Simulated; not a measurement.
# Si2As2Ta2, a composed functional: a self-consistent calculation at fixed positions

Program: an electronic-structure code (development build), plane waves with its own PAW datasets. The cell is strained, with displaced atoms. It was generated, and needn't be a real material.

## Input

Lengths are in Å, energies in eV and positions fractional. Keys for the starting density, mixing and convergence are left out.

```yaml
crystal:
  lattice:
    - [3.524639, 0.015878, -0.023155]
    - [0.015878, 3.543099, 0.039158]
    - [-0.051994, 0.087929, 7.755455]
  atoms:
    - { symbol: Si, position: [0.102048, 0.049196, 0.03511] }
    - { symbol: Si, position: [0.577251, 0.479642, 0.024804] }
    - { symbol: As, position: [0.577354, 0.018796, 0.629559] }
    - { symbol: As, position: [0.038748, 0.544431, 0.365341] }
    - { symbol: Ta, position: [0.512617, 0.057429, 0.290994] }
    - { symbol: Ta, position: [0.933988, 0.510842, 0.742938] }
kpoints:
  mp_grid: { grid: [5, 5, 3], shift: [0.0, 0.5, 0.0] }
magnetization:
  spin_polarized: false
scf:
  occupations: { method: fermi_dirac }
  lower_state_search: "off"
hamiltonian:
  pseudopotentials: { kind: paw }
  xc: { exchange: r2scan, correlation: pbe }
basis:
  ecutwfc: 500
```

## Result

- Free energy: -30890.7601 eV per cell, -5148.4600 eV per atom (its zero depends on the PAW datasets)
- Energy extrapolated to zero smearing: -30890.7310 eV per cell
- Valence electrons: 64
- k-points at the start of the run: 38
- Spin: not polarised

Electrons near each atom are the smooth valence density's integral over a sphere (radii in Å: Si 1.40, As 1.40, Ta 1.40). The spheres may overlap, only waves up to 11 Å⁻¹ are summed, and the values aren't ionic charges.

| Atom | Electrons |
|---|---|
| Si 1 | 3.80 |
| Si 2 | 3.82 |
| As 3 | 14.68 |
| As 4 | 14.56 |
| Ta 5 | 11.54 |
| Ta 6 | 11.38 |

Long-wave Fourier components of the smooth valence density, as its integral over the cell times exp(-iG·r), in electrons:

| h k l | d, Å | Re | Im |
|---|---|---|---|
| 0 0 1 | 7.753 | -15.8 | -1.16 |
| 0 0 2 | 3.877 | -14.3 | 1.95 |
| 0 1 0 | 3.542 | -0.16 | -1.26 |
| 1 0 0 | 3.524 | 0.10 | 6.11 |
| 0 1 1 | 3.250 | -1.93 | 0.46 |
| 1 0 -1 | 3.225 | 9.05 | -1.00 |
| 0 1 -1 | 3.195 | -1.93 | -2.69 |
| 1 0 1 | 3.192 | -6.99 | -3.28 |
| 0 1 2 | 2.645 | -1.37 | -14.3 |
| 1 0 -2 | 2.625 | -7.23 | -16.5 |
| 1 0 2 | 2.591 | 5.46 | 11.1 |
| 0 1 -2 | 2.586 | 4.12 | 15.7 |
| 0 0 3 | 2.584 | 19.8 | -1.37 |
| 1 1 0 | 2.510 | -23.6 | 9.18 |

This state isn't known to be the ground state.
